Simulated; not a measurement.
# MnO2, r2SCAN0: a self-consistent calculation at fixed positions

Program: an electronic-structure code (development build), plane waves with its own PAW datasets. The cell is a known structure type with other elements put in, then strained and with its atoms displaced. It was generated, and needn't be a real material.

## Input

Lengths are in Å, energies in eV and positions fractional. Keys for the starting density, mixing and convergence are left out.

```yaml
crystal:
  lattice:
    - [-0.032551, 2.449388, 2.51786]
    - [2.487581, -0.045071, 2.53038]
    - [2.47034, 2.444667, -0.02783]
  atoms:
    - { symbol: Mn, position: [0.001848, 0.988279, 0.038735], spin: 4.5 }
    - { symbol: O, position: [0.251331, 0.247816, 0.276252] }
    - { symbol: O, position: [0.742876, 0.762892, 0.756251] }
kpoints:
  mp_grid: { grid: [6, 6, 6], shift: [0, 0, 0] }
magnetization:
  spin_polarized: true
scf:
  occupations: { method: fermi_dirac }
hamiltonian:
  pseudopotentials: { kind: paw }
  xc: r2scan0
basis:
  ecutwfc: 500
```

## Result

- Free energy: -5036.9093 eV per cell, -1678.9698 eV per atom (its zero depends on the PAW datasets)
- Energy extrapolated to zero smearing: -5036.9074 eV per cell
- Valence electrons: 27
- k-points at the start of the run: 112
- Spin: collinear
- Total spin moment of the cell: about 3.0 μB

Electrons near each atom are the smooth valence density's integral over a sphere (radii in Å: Mn 1.40, O 0.95). The spheres may overlap, only waves up to 11 Å⁻¹ are summed, and the values aren't ionic charges. The spin moments are the program's own, from other spheres that don't overlap.

| Atom | Electrons | Spin moment, μB |
|---|---|---|
| Mn 1 | 14.23 | 3.81 |
| O 2 | 5.57 | -0.62 |
| O 3 | 5.56 | -0.67 |

Long-wave Fourier components of the smooth valence density, as its integral over the cell times exp(-iG·r), in electrons:

| h k l | d, Å | Re | Im |
|---|---|---|---|
| 0 1 0 | 2.916 | 10.4 | 0.68 |
| 1 0 0 | 2.897 | 9.75 | -0.11 |
| 0 0 1 | 2.889 | 9.14 | -2.34 |
| 1 1 1 | 2.846 | 10.1 | -1.79 |
| 1 1 0 | 2.538 | 1.35 | 0.69 |
| 0 1 1 | 2.495 | 1.29 | -0.49 |
| 1 0 1 | 2.469 | 1.07 | -1.65 |
| 1 0 -1 | 1.785 | 11.4 | 2.13 |
| 0 1 -1 | 1.784 | 11.2 | 2.42 |
| 1 2 1 | 1.774 | 11.4 | -1.44 |
| 1 -1 0 | 1.773 | 11.5 | -0.32 |
| 2 1 1 | 1.756 | 11.2 | -1.74 |
| 1 1 2 | 1.738 | 10.5 | -3.71 |
| 1 2 0 | 1.531 | 5.11 | 0.80 |

This state isn't known to be the ground state.
